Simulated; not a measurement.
# K2FC2, r2SCAN50: a self-consistent calculation at fixed positions

Program: an electronic-structure code (development build), plane waves with its own PAW datasets. The cell is a known structure type with other elements put in, then strained and with its atoms displaced. It was generated, and needn't be a real material.

## Input

Lengths are in Å, energies in eV and positions fractional. Keys for the starting density, mixing and convergence are left out.

```yaml
crystal:
  lattice:
    - [-3.041484, 3.037883, 3.132551]
    - [3.032664, -3.044164, 3.130012]
    - [3.118474, 3.121153, -3.13883]
  atoms:
    - { symbol: K, position: [0.754265, 0.252429, 0.507157] }
    - { symbol: K, position: [0.248861, 0.754958, 0.501552] }
    - { symbol: F, position: [0.497835, 0.501396, 0.998566] }
    - { symbol: C, position: [0.900403, 0.900295, 0.999004] }
    - { symbol: C, position: [0.104177, 0.101581, 0.003323] }
kpoints:
  mp_grid: { grid: [3, 3, 2], shift: [0, 0, 0] }
magnetization:
  spin_polarized: false
scf:
  occupations: { method: fermi_dirac }
hamiltonian:
  pseudopotentials: { kind: paw }
  xc: r2scan50
basis:
  ecutwfc: 500
```

## Result

The hybrid ran on the mesh above. Its free energy and density were then corrected to a 4×4×4 mesh, by adding the change that an r2SCAN run showed between the two meshes.

- Free energy: -4391.6826 eV per cell, -878.3365 eV per atom (its zero depends on the PAW datasets)
- Valence electrons: 33
- k-points at the start of the run: 10
- Spin: not polarised

Electrons near each atom are the smooth valence density's integral over a sphere (radii in Å: K 1.40, F 0.96, C 1.06). The spheres may overlap, only waves up to 11 Å⁻¹ are summed, and the values aren't ionic charges.

| Atom | Electrons |
|---|---|
| K 1 | 7.79 |
| K 2 | 7.79 |
| F 3 | 6.63 |
| C 4 | 4.03 |
| C 5 | 4.03 |

Long-wave Fourier components of the smooth valence density, as its integral over the cell times exp(-iG·r), in electrons:

| h k l | d, Å | Re | Im |
|---|---|---|---|
| 0 0 1 | 4.407 | -0.06 | 0.37 |
| 0 1 -1 | 4.395 | -1.64 | 0.13 |
| 1 0 -1 | 4.394 | -1.33 | -0.07 |
| 1 0 0 | 4.386 | -1.17 | -0.17 |
| 0 1 0 | 4.382 | -1.25 | 0.03 |
| 1 -1 0 | 4.298 | -0.07 | -0.08 |
| 1 1 -1 | 3.131 | -3.17 | 0.01 |
| 1 -1 1 | 3.079 | 20.6 | -0.04 |
| 1 -1 -1 | 3.075 | 20.6 | 0.49 |
| 1 1 -2 | 2.557 | 14.9 | 0.11 |
| 1 1 0 | 2.548 | 14.8 | -0.28 |
| 0 1 -2 | 2.545 | -1.64 | 0.17 |
| 1 0 -2 | 2.543 | -2.18 | 0.02 |
| 1 0 1 | 2.539 | -2.40 | -0.16 |

This state isn't known to be the ground state.
